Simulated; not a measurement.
# Pb2SrIn2, r2SCANh: a self-consistent calculation at fixed positions

Program: an electronic-structure code (development build), plane waves with its own PAW datasets. The cell is a known structure type with other elements put in, at an estimated volume. It was generated, and needn't be a real material.

## Input

Lengths are in Å, energies in eV and positions fractional. Keys for the starting density, mixing and convergence are left out.

```yaml
crystal:
  lattice:
    - [0.0, 4.723548, 0.0]
    - [4.723548, 0.0, 0.0]
    - [2.361774, 2.361774, -5.925617]
  atoms:
    - { symbol: Pb, position: [0.378, 0.378, 0.244] }
    - { symbol: Pb, position: [0.622, 0.622, 0.756] }
    - { symbol: Sr, position: [0.0, 0.0, 0.0] }
    - { symbol: In, position: [0.75, 0.25, 0.5] }
    - { symbol: In, position: [0.25, 0.75, 0.5] }
kpoints:
  mp_grid: { grid: [3, 3, 2], shift: [0, 0, 0] }
magnetization:
  spin_polarized: false
scf:
  occupations: { method: fermi_dirac }
hamiltonian:
  pseudopotentials: { kind: paw }
  xc: r2scanh
basis:
  ecutwfc: 500
```

## Result

The hybrid ran on the mesh above. Its free energy and density were then corrected to a 4×4×3 mesh, by adding the change that an r2SCAN run showed between the two meshes.

- Free energy: -38618.1075 eV per cell, -7723.6215 eV per atom (its zero depends on the PAW datasets)
- Valence electrons: 64
- k-points at the start of the run: 8
- Spin: not polarised

Electrons near each atom are the smooth valence density's integral over a sphere (radii in Å: Pb 1.40, Sr 1.40, In 1.40). The spheres may overlap, only waves up to 11 Å⁻¹ are summed, and the values aren't ionic charges.

| Atom | Electrons |
|---|---|
| Pb 1 | 12.33 |
| Pb 2 | 12.33 |
| Sr 3 | 7.99 |
| In 4 | 11.64 |
| In 5 | 11.64 |

Long-wave Fourier components of the smooth valence density, as its integral over the cell times exp(-iG·r), in electrons:

| h k l | d, Å | Re | Im |
|---|---|---|---|
| 0 0 1 | 5.926 | -13.5 | 0.00 |
| 0 1 0 | 4.388 | -8.23 | 0.00 |
| 0 1 1 | 4.388 | -8.25 | 0.00 |
| 1 0 0 | 4.388 | -8.23 | 0.00 |
| 1 0 1 | 4.388 | -8.25 | 0.00 |
| 1 1 1 | 3.340 | 5.27 | 0.00 |
| 1 -1 0 | 3.340 | 5.25 | 0.00 |
| 0 1 2 | 3.030 | 14.7 | 0.00 |
| 0 1 -1 | 3.030 | 14.7 | 0.00 |
| 1 0 2 | 3.030 | 14.7 | 0.00 |
| 1 0 -1 | 3.030 | 14.7 | 0.00 |
| 0 0 2 | 2.963 | 4.53 | 0.00 |
| 1 1 0 | 2.910 | 19.7 | 0.00 |
| 1 1 2 | 2.910 | 19.7 | 0.00 |

This state isn't known to be the ground state.
